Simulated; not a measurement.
# Na2S4Ru2O4Fe2H2, a composed functional: a self-consistent calculation at fixed positions

Program: an electronic-structure code (development build), plane waves with its own PAW datasets. The cell is a stack of two films. It was generated, and needn't be a real material.

## Input

Lengths are in Å, energies in eV and positions fractional. Keys for the starting density, mixing and convergence are left out.

```yaml
crystal:
  lattice:
    - [6.893118, 0.087788, -0.052865]
    - [-0.049058, -3.644141, 0.029416]
    - [-0.078096, -0.077762, 9.895962]
  atoms:
    - { symbol: Na, position: [0.008824, 0.390902, 0.069911] }
    - { symbol: Na, position: [0.125846, 0.858747, 0.353914] }
    - { symbol: S, position: [0.800452, 0.890933, 0.224392] }
    - { symbol: S, position: [0.92507, 0.370906, 0.509932] }
    - { symbol: S, position: [0.359138, 0.386833, 0.226454] }
    - { symbol: S, position: [0.525649, 0.922307, 0.494967] }
    - { symbol: Ru, position: [0.516829, 0.863948, 0.083107], spin: 2.0 }
    - { symbol: Ru, position: [0.643574, 0.391706, 0.348055], spin: 2.0 }
    - { symbol: O, position: [0.810318, 0.378001, 0.731916] }
    - { symbol: O, position: [0.104569, 0.869767, 0.669817] }
    - { symbol: O, position: [0.394659, 0.311019, 0.787222] }
    - { symbol: O, position: [0.604302, 0.860329, 0.904558] }
    - { symbol: Fe, position: [0.655717, 0.359151, 0.907921], spin: 4.0 }
    - { symbol: Fe, position: [0.334909, 0.785605, 0.77345], spin: 4.0 }
    - { symbol: H, position: [0.968629, 0.504252, 0.847267] }
    - { symbol: H, position: [0.072705, 0.036167, 0.844456] }
kpoints:
  mp_grid: { grid: [3, 5, 2], shift: [0.0, 0.5, 0.5] }
magnetization:
  spin_polarized: true
scf:
  occupations: { method: fermi_dirac }
hamiltonian:
  pseudopotentials: { kind: paw }
  xc: { exchange: { pbe: 0.68, slater: 0.32 }, correlation: pbe }
basis:
  ecutwfc: 420
```

## Result

- Free energy: -29316.9688 eV per cell, -1832.3105 eV per atom (its zero depends on the PAW datasets)
- Energy extrapolated to zero smearing: -29316.7643 eV per cell
- Valence electrons: 132
- k-points at the start of the run: 15
- Spin: collinear
- Total spin moment of the cell: about -0.9 μB

Electrons near each atom are the smooth valence density's integral over a sphere (radii in Å: Na 1.40, S 1.32, Ru 1.40, O 0.95, Fe 1.40, H 0.66). The spheres may overlap, only waves up to 11 Å⁻¹ are summed, and the values aren't ionic charges. The spin moments are the program's own, from other spheres that don't overlap.

| Atom | Electrons | Spin moment, μB |
|---|---|---|
| Na 1 | 8.31 | 0.00 |
| Na 2 | 8.41 | 0.00 |
| S 3 | 5.42 | 0.00 |
| S 4 | 4.95 | 0.13 |
| S 5 | 5.41 | -0.06 |
| S 6 | 5.12 | -0.08 |
| Ru 7 | 15.25 | -0.33 |
| Ru 8 | 15.17 | -0.10 |
| O 9 | 5.31 | 0.14 |
| O 10 | 5.33 | -0.16 |
| O 11 | 5.63 | -0.06 |
| O 12 | 5.76 | 0.01 |
| Fe 13 | 16.08 | 2.43 |
| Fe 14 | 15.98 | -2.55 |
| H 15 | 0.45 | -0.02 |
| H 16 | 0.44 | 0.02 |

Long-wave Fourier components of the smooth valence density, as its integral over the cell times exp(-iG·r), in electrons:

| h k l | d, Å | Re | Im |
|---|---|---|---|
| 0 0 1 | 9.894 | 16.3 | 3.92 |
| 1 0 0 | 6.891 | -27.6 | 11.6 |
| 1 0 -1 | 5.695 | -27.2 | 9.62 |
| 1 0 1 | 5.614 | -6.10 | 3.18 |
| 0 0 2 | 4.947 | -13.7 | 19.3 |
| 1 0 -2 | 4.048 | 13.4 | 30.5 |
| 1 0 2 | 3.990 | -10.2 | 1.99 |
| 0 1 0 | 3.643 | -5.66 | 3.11 |
| 2 0 0 | 3.445 | 7.07 | -16.1 |
| 0 1 1 | 3.436 | -5.34 | -1.50 |
| 0 1 -1 | 3.401 | 0.31 | -1.03 |
| 0 0 3 | 3.298 | 3.49 | -19.5 |
| 2 0 -1 | 3.269 | 24.0 | 8.93 |
| 1 -1 0 | 3.256 | -25.7 | -11.5 |

This state isn't known to be the ground state.
